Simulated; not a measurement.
# RbO3, PBEsol: a self-consistent calculation at fixed positions

Program: an electronic-structure code (development build), plane waves with its own PAW datasets. The system is an isolated atom, molecule or cluster in a periodic box.

## Input

Lengths are in Å, energies in eV and positions fractional. Keys for the starting density, mixing and convergence are left out.

```yaml
crystal:
  lattice:
    - [16.236018, 0.0, 0.0]
    - [0.0, 16.236018, 0.0]
    - [0.0, 0.0, 16.236018]
  atoms:
    - { symbol: Rb, position: [0.5, 0.5, 0.5] }
    - { symbol: O, position: [0.644863153, 0.5, 0.5] }
    - { symbol: O, position: [0.427568424, 0.625455171, 0.5] }
    - { symbol: O, position: [0.427568424, 0.374544829, 0.5] }
kpoints:
  mp_grid: { grid: [1, 1, 1], shift: [0.0, 0.0, 0.0] }
magnetization:
  spin_polarized: true
scf:
  occupations: { method: fermi_dirac }
hamiltonian:
  pseudopotentials: { kind: paw }
  xc: pbesol
basis:
  ecutwfc: 420
```

## Result

- Free energy: -4885.5570 eV per cell, -1221.3893 eV per atom (its zero depends on the PAW datasets)
- Energy extrapolated to zero smearing: -4885.4710 eV per cell
- Valence electrons: 27
- k-points at the start of the run: 1 (the crystal's symmetry wasn't imposed)
- Spin: collinear
- Total spin moment of the cell: about 5.0 μB

Electrons near each atom are the smooth valence density's integral over a sphere (radii in Å: Rb 1.40, O 0.95). The spheres may overlap, only waves up to 11 Å⁻¹ are summed, and the values aren't ionic charges. The spin moments are the program's own, from other spheres that don't overlap.

| Atom | Electrons | Spin moment, μB |
|---|---|---|
| Rb 1 | 7.58 | 0.12 |
| O 2 | 5.17 | 1.47 |
| O 3 | 5.16 | 1.47 |
| O 4 | 5.17 | 1.47 |

Long-wave Fourier components of the smooth valence density, as its integral over the cell times exp(-iG·r), in electrons:

| h k l | d, Å | Re | Im |
|---|---|---|---|
| 0 0 1 | 16.236 | -26.6 | 0.00 |
| 0 1 0 | 16.236 | -22.9 | 0.01 |
| 1 0 0 | 16.236 | -22.9 | -0.55 |
| 0 1 1 | 11.481 | 22.5 | 0.00 |
| 0 1 -1 | 11.481 | 22.5 | 0.00 |
| 1 0 1 | 11.481 | 22.5 | 0.54 |
| 1 0 -1 | 11.481 | 22.5 | 0.54 |
| 1 1 0 | 11.481 | 19.3 | -1.03 |
| 1 -1 0 | 11.481 | 19.3 | -1.00 |
| 1 1 1 | 9.374 | -19.0 | 1.01 |
| 1 1 -1 | 9.374 | -19.0 | 1.01 |
| 1 -1 1 | 9.374 | -19.0 | 1.01 |
| 1 -1 -1 | 9.374 | -19.0 | 1.01 |
| 0 0 2 | 8.118 | 25.3 | 0.00 |

This state isn't known to be the ground state.
